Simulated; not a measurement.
# Br6B2, PBE: a self-consistent calculation at fixed positions

Program: an electronic-structure code (development build), plane waves with its own PAW datasets. The cell is strained, with displaced atoms. It was generated, and needn't be a real material.

## Input

Lengths are in Å, energies in eV and positions fractional. Keys for the starting density, mixing and convergence are left out.

```yaml
crystal:
  lattice:
    - [6.364359, 0.043592, 0.000423]
    - [-3.144427, 5.307836, -0.045973]
    - [0.000453, -0.056619, 6.780493]
  atoms:
    - { symbol: Br, position: [0.328987, 0.0087, 0.262953] }
    - { symbol: Br, position: [0.345426, 0.340654, 0.754665] }
    - { symbol: Br, position: [0.979579, 0.334394, 0.251137] }
    - { symbol: Br, position: [0.675829, 0.000337, 0.744824] }
    - { symbol: Br, position: [0.666911, 0.678297, 0.239959] }
    - { symbol: Br, position: [0.989051, 0.670319, 0.75001] }
    - { symbol: B, position: [0.323661, 0.671103, 0.270838] }
    - { symbol: B, position: [0.664143, 0.328684, 0.739471] }
kpoints:
  mp_grid: { grid: [4, 4, 3], shift: [0.0, 0.5, 0.0] }
magnetization:
  spin_polarized: false
scf:
  occupations: { method: fermi_dirac }
  lower_state_search: "off"
hamiltonian:
  pseudopotentials: { kind: paw }
  xc: pbe
basis:
  ecutwfc: 420
```

## Result

- Free energy: -17012.7422 eV per cell, -2126.5928 eV per atom (its zero depends on the PAW datasets)
- Energy extrapolated to zero smearing: -17012.7422 eV per cell
- Valence electrons: 48
- k-points at the start of the run: 24
- Spin: not polarised

Electrons near each atom are the smooth valence density's integral over a sphere (radii in Å: Br 1.40, B 1.15). The spheres may overlap, only waves up to 11 Å⁻¹ are summed, and the values aren't ionic charges.

| Atom | Electrons |
|---|---|
| Br 1 | 6.04 |
| Br 2 | 6.05 |
| Br 3 | 6.01 |
| Br 4 | 6.05 |
| Br 5 | 5.99 |
| Br 6 | 6.05 |
| B 7 | 2.39 |
| B 8 | 2.52 |

Long-wave Fourier components of the smooth valence density, as its integral over the cell times exp(-iG·r), in electrons:

| h k l | d, Å | Re | Im |
|---|---|---|---|
| 0 0 1 | 6.780 | -0.64 | 0.05 |
| 1 0 0 | 5.498 | -2.05 | 1.30 |
| 1 -1 0 | 5.431 | -1.86 | -0.55 |
| 0 1 0 | 5.329 | -1.82 | 0.09 |
| 1 0 -1 | 4.288 | 3.39 | 0.71 |
| 1 -1 1 | 4.257 | 3.90 | 0.96 |
| 1 0 1 | 4.253 | -3.12 | 0.12 |
| 0 1 -1 | 4.224 | -3.46 | 0.43 |
| 1 -1 -1 | 4.220 | -2.22 | -0.73 |
| 0 1 1 | 4.155 | 2.36 | -0.24 |
| 0 0 2 | 3.390 | -23.2 | 0.34 |
| 2 -1 0 | 3.182 | -8.17 | -0.42 |
| 1 1 0 | 3.120 | -6.23 | 0.21 |
| 1 -2 0 | 3.084 | -5.61 | -0.52 |

This state isn't known to be the ground state.
